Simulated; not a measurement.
# Lu2Cl4, a composed functional: a self-consistent calculation at fixed positions

Program: an electronic-structure code (development build), plane waves with its own PAW datasets. The cell is a known structure type with other elements put in, at an estimated volume. It was generated, and needn't be a real material.

## Input

Lengths are in Å, energies in eV and positions fractional. Keys for the starting density, mixing and convergence are left out.

```yaml
crystal:
  lattice:
    - [0.0, 4.395935, 4.395935]
    - [4.395935, 0.0, 4.395935]
    - [4.395935, 4.395935, 0.0]
  atoms:
    - { symbol: Lu, position: [0.0, 0.0, 0.0] }
    - { symbol: Lu, position: [0.25, 0.25, 0.25] }
    - { symbol: Cl, position: [0.625, 0.625, 0.625] }
    - { symbol: Cl, position: [0.125, 0.625, 0.625] }
    - { symbol: Cl, position: [0.625, 0.625, 0.125] }
    - { symbol: Cl, position: [0.625, 0.125, 0.625] }
kpoints:
  mp_grid: { grid: [4, 4, 4], shift: [0.0, 0.0, 0.0] }
magnetization:
  spin_polarized: false
scf:
  occupations: { method: fermi_dirac }
  lower_state_search: "off"
hamiltonian:
  pseudopotentials: { kind: paw }
  xc:
    exchange: { pbe: { weight: 1.0, kappa: 1.296, mu: 0.1173 } }
    correlation: pbesol
basis:
  ecutwfc: 420
```

## Result

- Free energy: -33452.7447 eV per cell, -5575.4574 eV per atom (its zero depends on the PAW datasets)
- Energy extrapolated to zero smearing: -33452.6108 eV per cell
- Valence electrons: 78
- k-points at the start of the run: 8
- Spin: not polarised

Electrons near each atom are the smooth valence density's integral over a sphere (radii in Å: Lu 1.40, Cl 1.28). The spheres may overlap, only waves up to 11 Å⁻¹ are summed, and the values aren't ionic charges.

| Atom | Electrons |
|---|---|
| Lu 1 | 22.43 |
| Lu 2 | 22.43 |
| Cl 3 | 6.06 |
| Cl 4 | 6.06 |
| Cl 5 | 6.06 |
| Cl 6 | 6.06 |

Long-wave Fourier components of the smooth valence density, as its integral over the cell times exp(-iG·r), in electrons:

| h k l | d, Å | Re | Im |
|---|---|---|---|
| 0 0 1 | 5.076 | 13.1 | -13.1 |
| 0 1 0 | 5.076 | 13.1 | -13.1 |
| 1 0 0 | 5.076 | 13.1 | -13.1 |
| 1 1 1 | 5.076 | 13.1 | 13.1 |
| 0 1 -1 | 3.108 | 34.8 | 0.00 |
| 1 0 -1 | 3.108 | 34.8 | 0.00 |
| 1 1 2 | 3.108 | 34.8 | 0.00 |
| 1 2 1 | 3.108 | 34.8 | 0.00 |
| 1 -1 0 | 3.108 | 34.8 | 0.00 |
| 2 1 1 | 3.108 | 34.8 | 0.00 |
| 0 1 2 | 2.651 | 19.9 | 19.9 |
| 0 2 1 | 2.651 | 19.9 | 19.9 |
| 1 0 2 | 2.651 | 19.9 | 19.9 |
| 1 2 2 | 2.651 | 19.9 | -19.9 |

This state isn't known to be the ground state.
